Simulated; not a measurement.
# Ta2S4Sn2, PBE: a self-consistent calculation at fixed positions

Program: an electronic-structure code (development build), plane waves with its own PAW datasets. The cell is disordered. It was generated, and needn't be a real material.

## Input

Lengths are in Å, energies in eV and positions fractional. Keys for the starting density, mixing and convergence are left out.

```yaml
crystal:
  lattice:
    - [5.742118, -0.127253, -1.410421]
    - [-1.453666, 5.427504, -0.148872]
    - [0.066556, -0.817357, 5.717662]
  atoms:
    - { symbol: Ta, position: [0.607108, 0.801493, 0.968458] }
    - { symbol: Ta, position: [0.805719, 0.324921, 0.790361] }
    - { symbol: S, position: [0.407563, 0.98145, 0.349186] }
    - { symbol: S, position: [0.746414, 0.824894, 0.510417] }
    - { symbol: S, position: [0.102068, 0.163461, 0.49175] }
    - { symbol: S, position: [0.090441, 0.985039, 0.90882] }
    - { symbol: Sn, position: [0.374875, 0.413902, 0.237597] }
    - { symbol: Sn, position: [0.132313, 0.6567, 0.540112] }
kpoints:
  mp_grid: { grid: [4, 4, 4], shift: [0.0, 0.0, 0.0] }
magnetization:
  spin_polarized: false
scf:
  occupations: { method: fermi_dirac }
  lower_state_search: "off"
hamiltonian:
  pseudopotentials: { kind: paw }
  xc: pbe
basis:
  ecutwfc: 420
```

## Result

- Free energy: -35513.9331 eV per cell, -4439.2416 eV per atom (its zero depends on the PAW datasets)
- Energy extrapolated to zero smearing: -35513.8231 eV per cell
- Valence electrons: 78
- k-points at the start of the run: 36
- Spin: not polarised

Electrons near each atom are the smooth valence density's integral over a sphere (radii in Å: Ta 1.40, S 1.32, Sn 1.40). The spheres may overlap, only waves up to 11 Å⁻¹ are summed, and the values aren't ionic charges.

| Atom | Electrons |
|---|---|
| Ta 1 | 10.72 |
| Ta 2 | 10.70 |
| S 3 | 5.33 |
| S 4 | 5.35 |
| S 5 | 5.30 |
| S 6 | 5.27 |
| Sn 7 | 12.23 |
| Sn 8 | 12.28 |

Long-wave Fourier components of the smooth valence density, as the integral over the cell of the density times exp(-iG·r), in electrons:

| h k l | d, Å | Re | Im |
|---|---|---|---|
| 1 0 0 | 5.474 | -1.20 | -3.90 |
| 0 0 1 | 5.469 | -5.68 | 2.15 |
| 0 1 0 | 5.262 | -3.92 | 5.25 |
| 1 -1 0 | 4.581 | 0.90 | 7.70 |
| 1 0 -1 | 4.559 | 3.96 | -2.66 |
| 0 1 -1 | 4.346 | 5.53 | -5.55 |
| 1 -1 -1 | 3.557 | 6.37 | 18.9 |
| 1 -1 1 | 3.468 | 10.0 | -9.37 |
| 1 0 1 | 3.420 | -23.2 | 23.1 |
| 0 1 1 | 3.407 | 1.81 | 0.42 |
| 1 1 -1 | 3.344 | -11.1 | -16.2 |
| 1 1 0 | 3.309 | 0.56 | 2.86 |
| 2 -1 0 | 2.818 | -13.3 | -9.47 |
| 2 0 -1 | 2.778 | -6.94 | 7.18 |

This state isn't known to be the ground state.
